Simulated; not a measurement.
# Sc2Sr4, PBE: a self-consistent calculation at fixed positions

Program: an electronic-structure code (development build), plane waves with its own PAW datasets. The cell is a known structure type with other elements put in, at an estimated volume. It was generated, and needn't be a real material.

## Input

Lengths are in Å, energies in eV and positions fractional. Keys for the starting density, mixing and convergence are left out.

```yaml
crystal:
  lattice:
    - [0.0, 4.390404, 4.390404]
    - [4.390404, 0.0, 4.390404]
    - [4.390404, 4.390404, 0.0]
  atoms:
    - { symbol: Sc, position: [0.0, 0.0, 0.0] }
    - { symbol: Sc, position: [0.25, 0.25, 0.25] }
    - { symbol: Sr, position: [0.625, 0.625, 0.625] }
    - { symbol: Sr, position: [0.125, 0.625, 0.625] }
    - { symbol: Sr, position: [0.625, 0.625, 0.125] }
    - { symbol: Sr, position: [0.625, 0.125, 0.625] }
kpoints:
  mp_grid: { grid: [4, 4, 4], shift: [0.0, 0.0, 0.0] }
magnetization:
  spin_polarized: false
scf:
  occupations: { method: fermi_dirac }
  lower_state_search: "off"
hamiltonian:
  pseudopotentials: { kind: paw }
  xc: pbe
basis:
  ecutwfc: 420
```

## Result

- Free energy: -18442.0359 eV per cell, -3073.6726 eV per atom (its zero depends on the PAW datasets)
- Energy extrapolated to zero smearing: -18441.8623 eV per cell
- Valence electrons: 62
- k-points at the start of the run: 8
- Spin: not polarised

Electrons near each atom are the smooth valence density's integral over a sphere (radii in Å: Sc 1.40, Sr 1.40). The spheres may overlap, only waves up to 11 Å⁻¹ are summed, and the values aren't ionic charges.

| Atom | Electrons |
|---|---|
| Sc 1 | 9.33 |
| Sc 2 | 9.33 |
| Sr 3 | 8.33 |
| Sr 4 | 8.33 |
| Sr 5 | 8.33 |
| Sr 6 | 8.33 |

Long-wave Fourier components of the smooth valence density, as its integral over the cell times exp(-iG·r), in electrons:

| h k l | d, Å | Re | Im |
|---|---|---|---|
| 0 0 1 | 5.070 | -1.55 | 1.55 |
| 0 1 0 | 5.070 | -1.55 | 1.55 |
| 1 0 0 | 5.070 | -1.55 | 1.55 |
| 1 1 1 | 5.070 | -1.55 | -1.55 |
| 0 1 -1 | 3.104 | 12.9 | 0.00 |
| 1 0 -1 | 3.104 | 12.9 | 0.00 |
| 1 1 2 | 3.104 | 12.9 | 0.00 |
| 1 2 1 | 3.104 | 12.9 | 0.00 |
| 1 -1 0 | 3.104 | 12.9 | 0.00 |
| 2 1 1 | 3.104 | 12.9 | 0.00 |
| 0 1 2 | 2.647 | 11.0 | 11.0 |
| 0 2 1 | 2.647 | 11.0 | 11.0 |
| 1 0 2 | 2.647 | 11.0 | 11.0 |
| 1 1 -1 | 2.647 | 11.0 | -11.0 |

This state isn't known to be the ground state.
